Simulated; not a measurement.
# Hg4Sn4Cd, a composed functional: a self-consistent calculation at fixed positions

Program: an electronic-structure code (development build), plane waves with its own PAW datasets. The cell is a crystal's, with a point defect. It was generated, and needn't be a real material.

## Input

Lengths are in Å, energies in eV and positions fractional. Keys for the starting density, mixing and convergence are left out.

```yaml
crystal:
  lattice:
    - [5.058092, 0.003655, 0.049387]
    - [2.524688, -6.02427, 0.065376]
    - [-0.088177, 0.060929, -8.941709]
  atoms:
    - { symbol: Hg, position: [0.151901, 0.726662, 0.408077] }
    - { symbol: Hg, position: [0.118688, 0.736012, 0.852635] }
    - { symbol: Hg, position: [0.889749, 0.263138, 0.101453] }
    - { symbol: Hg, position: [0.890019, 0.254589, 0.615712] }
    - { symbol: Sn, position: [0.421188, 0.142398, 0.381118] }
    - { symbol: Sn, position: [0.432427, 0.171115, 0.874705] }
    - { symbol: Sn, position: [0.561832, 0.85841, 0.118524] }
    - { symbol: Sn, position: [0.578725, 0.854847, 0.638513] }
    - { symbol: Cd, position: [0.771273, 0.527329, 0.863636] }
kpoints:
  mp_grid: { grid: [4, 3, 2], shift: [0.0, 0.0, 0.0] }
magnetization:
  spin_polarized: false
scf:
  occupations: { method: fermi_dirac, width: 0.0484 }
  lower_state_search: "off"
hamiltonian:
  pseudopotentials: { kind: paw }
  xc: { exchange: r2scan, correlation: pbe }
basis:
  ecutwfc: 500
```

## Result

- Free energy: -87721.6576 eV per cell, -9746.8508 eV per atom (its zero depends on the PAW datasets)
- Energy extrapolated to zero smearing: -87721.6346 eV per cell
- Valence electrons: 156
- k-points at the start of the run: 14
- Spin: not polarised

Electrons near each atom are the smooth valence density's integral over a sphere (radii in Å: Hg 1.40, Sn 1.40, Cd 1.40). The spheres may overlap, only waves up to 11 Å⁻¹ are summed, and the values aren't ionic charges.

| Atom | Electrons |
|---|---|
| Hg 1 | 18.47 |
| Hg 2 | 18.58 |
| Hg 3 | 18.54 |
| Hg 4 | 18.53 |
| Sn 5 | 12.07 |
| Sn 6 | 12.15 |
| Sn 7 | 12.12 |
| Sn 8 | 12.19 |
| Cd 9 | 18.87 |

Long-wave Fourier components of the smooth valence density, as its integral over the cell times exp(-iG·r), in electrons:

| h k l | d, Å | Re | Im |
|---|---|---|---|
| 0 0 1 | 8.940 | 9.81 | 21.9 |
| 0 1 0 | 6.026 | 4.18 | 1.76 |
| 0 1 -1 | 5.028 | -6.09 | 9.80 |
| 0 1 1 | 4.965 | -16.2 | -15.2 |
| 1 0 0 | 4.666 | 9.60 | 12.6 |
| 1 1 0 | 4.661 | -2.04 | -16.7 |
| 0 0 2 | 4.470 | 6.04 | 15.2 |
| 1 1 -1 | 4.173 | -12.5 | -10.5 |
| 1 0 -1 | 4.159 | 12.8 | 9.85 |
| 1 0 1 | 4.115 | -12.3 | 21.0 |
| 1 1 1 | 4.094 | 0.08 | -13.6 |
| 0 1 -2 | 3.614 | 28.1 | 11.8 |
| 0 1 2 | 3.567 | -25.7 | -22.9 |
| 1 1 -2 | 3.264 | 48.0 | 1.27 |

This state isn't known to be the ground state.
